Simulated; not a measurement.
# IrHfO3, r2SCAN with spin-orbit coupling: a self-consistent calculation at fixed positions

Program: an electronic-structure code (development build), plane waves with its own PAW datasets. The cell is a known structure type with other elements put in, at an estimated volume. It was generated, and needn't be a real material.

## Input

Lengths are in Å, energies in eV and positions fractional. Keys for the starting density, mixing and convergence are left out.

```yaml
crystal:
  lattice:
    - [3.759386, 0.0, 0.0]
    - [0.0, 3.759386, 0.0]
    - [0.0, 0.0, 3.759386]
  atoms:
    - { symbol: Ir, position: [0.0, 0.0, 0.0], spin: 1, spin_axis: [0.0, 0.0, 1.0] }
    - { symbol: Hf, position: [0.5, 0.5, 0.5] }
    - { symbol: O, position: [0.5, 0.5, 0.0] }
    - { symbol: O, position: [0.0, 0.5, 0.5] }
    - { symbol: O, position: [0.5, 0.0, 0.5] }
kpoints:
  mp_grid: { grid: [5, 5, 5], shift: [0.0, 0.0, 0.0] }
magnetization:
  noncollinear: true
  spin_orbit: true
scf:
  occupations: { method: fermi_dirac, width: 0.0103 }
hamiltonian:
  pseudopotentials: { kind: paw_fr }
  xc: r2scan
basis:
  ecutwfc: 500
```

## Result

- Free energy: -29333.2464 eV per cell, -5866.6493 eV per atom (its zero depends on the PAW datasets)
- Energy extrapolated to zero smearing: -29333.2463 eV per cell
- Valence electrons: 61
- k-points at the start of the run: 18
- Spin: spinor wavefunctions
- Total spin moment of the cell: about (0.0, 0.0, 2.8) μB

Electrons near each atom are the smooth valence density's integral over a sphere (radii in Å: Ir 1.40, Hf 1.40, O 0.95). The spheres may overlap, only waves up to 11 Å⁻¹ are summed, and the values aren't ionic charges. The spin moments are the program's own, under a smooth weight round each atom that overlaps its neighbours', so an atom can show some of a neighbour's spin and they needn't add up to the total.

| Atom | Electrons | Spin moment (x, y, z), μB |
|---|---|---|
| Ir 1 | 15.25 | 0.00, 0.00, 1.80 |
| Hf 2 | 26.20 | 0.00, 0.00, 0.04 |
| O 3 | 5.95 | 0.00, 0.00, 0.20 |
| O 4 | 5.95 | 0.00, 0.00, 0.21 |
| O 5 | 5.95 | 0.00, 0.00, 0.21 |

Long-wave Fourier components of the smooth valence density, as its integral over the cell times exp(-iG·r), in electrons:

| h k l | d, Å | Re | Im |
|---|---|---|---|
| 0 0 1 | 3.759 | -13.0 | 0.00 |
| 0 1 0 | 3.759 | -13.0 | 0.00 |
| 1 0 0 | 3.759 | -13.0 | 0.00 |
| 0 1 1 | 2.658 | 20.6 | 0.00 |
| 0 1 -1 | 2.658 | 20.6 | 0.00 |
| 1 0 1 | 2.658 | 20.6 | 0.00 |
| 1 0 -1 | 2.658 | 20.6 | 0.00 |
| 1 1 0 | 2.658 | 20.6 | 0.00 |
| 1 -1 0 | 2.658 | 20.6 | 0.00 |
| 1 1 1 | 2.171 | 3.51 | 0.00 |
| 1 1 -1 | 2.171 | 3.51 | 0.00 |
| 1 -1 1 | 2.171 | 3.51 | 0.00 |
| 1 -1 -1 | 2.171 | 3.51 | 0.00 |
| 0 0 2 | 1.880 | 25.2 | 0.00 |

This state isn't known to be the ground state.
